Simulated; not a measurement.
# Tl4S4Br4, r2SCAN with spin-orbit coupling: a self-consistent calculation at fixed positions

Program: an electronic-structure code (development build), plane waves with its own PAW datasets. The cell is a known structure type with other elements put in, at an estimated volume. It was generated, and needn't be a real material.

## Input

Lengths are in Å, energies in eV and positions fractional. Keys for the starting density, mixing and convergence are left out.

```yaml
crystal:
  lattice:
    - [7.821462, 0.0, 0.0]
    - [0.0, 9.459873, 0.0]
    - [0.0, 0.0, 3.910731]
  atoms:
    - { symbol: Tl, position: [0.138, 0.135, 0.25] }
    - { symbol: Tl, position: [0.862, 0.865, 0.75] }
    - { symbol: Tl, position: [0.638, 0.365, 0.25] }
    - { symbol: Tl, position: [0.362, 0.635, 0.75] }
    - { symbol: S, position: [0.8, 0.04, 0.25] }
    - { symbol: S, position: [0.2, 0.96, 0.75] }
    - { symbol: S, position: [0.3, 0.46, 0.25] }
    - { symbol: S, position: [0.7, 0.54, 0.75] }
    - { symbol: Br, position: [0.48, 0.82, 0.25] }
    - { symbol: Br, position: [0.52, 0.18, 0.75] }
    - { symbol: Br, position: [0.98, 0.68, 0.25] }
    - { symbol: Br, position: [0.02, 0.32, 0.75] }
kpoints:
  mp_grid: { grid: [3, 2, 5], shift: [0.5, 0.0, 0.5] }
magnetization:
  noncollinear: true
  spin_orbit: true
scf:
  occupations: { method: gaussian, width: 0.0151 }
hamiltonian:
  pseudopotentials: { kind: paw_fr }
  xc: r2scan
basis:
  ecutwfc: 500
```

## Result

- Free energy: -60483.5903 eV per cell, -5040.2992 eV per atom (its zero depends on the PAW datasets)
- Energy extrapolated to zero smearing: -60483.5903 eV per cell
- Valence electrons: 104
- k-points at the start of the run: 12
- Spin: spinor wavefunctions, with every site's spin moment under 0.01 μB

Electrons near each atom are the smooth valence density's integral over a sphere (radii in Å: Tl 1.40, S 1.32, Br 1.40). The spheres may overlap, only waves up to 11 Å⁻¹ are summed, and the values aren't ionic charges.

| Atom | Electrons |
|---|---|
| Tl 1 | 11.20 |
| Tl 2 | 11.20 |
| Tl 3 | 11.20 |
| Tl 4 | 11.20 |
| S 5 | 5.23 |
| S 6 | 5.23 |
| S 7 | 5.23 |
| S 8 | 5.23 |
| Br 9 | 6.08 |
| Br 10 | 6.08 |
| Br 11 | 6.08 |
| Br 12 | 6.08 |

Long-wave Fourier components of the smooth valence density, as its integral over the cell times exp(-iG·r), in electrons:

| h k l | d, Å | Re | Im |
|---|---|---|---|
| 1 1 0 | 6.028 | 14.8 | 0.00 |
| 1 -1 0 | 6.028 | 14.8 | 0.00 |
| 0 2 0 | 4.730 | -2.02 | 0.00 |
| 1 2 0 | 4.047 | -18.0 | 0.00 |
| 1 -2 0 | 4.047 | 18.0 | 0.00 |
| 2 0 0 | 3.911 | -1.38 | 0.00 |
| 0 1 1 | 3.614 | -13.9 | 0.00 |
| 0 1 -1 | 3.614 | 13.9 | 0.00 |
| 2 1 0 | 3.614 | -25.6 | 0.00 |
| 2 -1 0 | 3.614 | 25.6 | 0.00 |
| 1 1 1 | 3.281 | -4.65 | 0.00 |
| 1 1 -1 | 3.281 | 4.65 | 0.00 |
| 1 -1 1 | 3.281 | -4.65 | 0.00 |
| 1 -1 -1 | 3.281 | 4.65 | 0.00 |

This state isn't known to be the ground state.
